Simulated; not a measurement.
# Au2Cd2, PBE: a self-consistent calculation at fixed positions

Program: an electronic-structure code (development build), plane waves with its own PAW datasets. The cell is strained, with displaced atoms. It was generated, and needn't be a real material.

## Input

Lengths are in Å, energies in eV and positions fractional. Keys for the starting density, mixing and convergence are left out.

```yaml
crystal:
  lattice:
    - [6.671465, -0.207236, -0.066687]
    - [-0.103618, 3.320036, 0.066988]
    - [-0.033343, 0.066988, 3.283109]
  atoms:
    - { symbol: Au, position: [0.012197, 0.913379, 0.921377] }
    - { symbol: Au, position: [0.479493, 0.012473, 0.002232] }
    - { symbol: Cd, position: [0.241774, 0.443854, 0.382592] }
    - { symbol: Cd, position: [0.732903, 0.499997, 0.538863] }
kpoints:
  mp_grid: { grid: [3, 5, 6], shift: [0.5, 0.0, 0.5] }
magnetization:
  spin_polarized: false
scf:
  occupations: { method: cold, width: 0.0256 }
  lower_state_search: "off"
hamiltonian:
  pseudopotentials: { kind: paw }
  xc: pbe
basis:
  ecutwfc: 420
```

## Result

- Free energy: -42807.6515 eV per cell, -10701.9129 eV per atom (its zero depends on the PAW datasets)
- Energy extrapolated to zero smearing: -42807.6515 eV per cell
- Valence electrons: 78
- k-points at the start of the run: 45
- Spin: not polarised

Electrons near each atom are the smooth valence density's integral over a sphere (radii in Å: Au 1.40, Cd 1.40). The spheres may overlap, only waves up to 11 Å⁻¹ are summed, and the values aren't ionic charges.

| Atom | Electrons |
|---|---|
| Au 1 | 17.93 |
| Au 2 | 17.94 |
| Cd 3 | 18.98 |
| Cd 4 | 18.85 |

Long-wave Fourier components of the smooth valence density, as its integral over the cell times exp(-iG·r), in electrons:

| h k l | d, Å | Re | Im |
|---|---|---|---|
| 1 0 0 | 6.661 | -0.92 | -3.58 |
| 2 0 0 | 3.330 | -3.35 | -3.23 |
| 0 1 0 | 3.313 | -4.20 | 0.64 |
| 0 0 1 | 3.281 | -0.61 | -0.34 |
| 1 -1 0 | 3.042 | 3.52 | -9.90 |
| 1 0 -1 | 2.965 | 11.3 | -10.1 |
| 1 0 1 | 2.922 | -12.1 | -0.44 |
| 1 1 0 | 2.896 | -4.97 | 3.59 |
| 2 -1 0 | 2.425 | 38.0 | -3.29 |
| 0 1 1 | 2.379 | 29.6 | 14.2 |
| 2 0 -1 | 2.359 | 34.6 | -4.65 |
| 2 0 1 | 2.316 | 34.9 | 12.8 |
| 0 1 -1 | 2.286 | 37.5 | -1.55 |
| 1 -1 -1 | 2.282 | -17.6 | -5.02 |

This state isn't known to be the ground state.
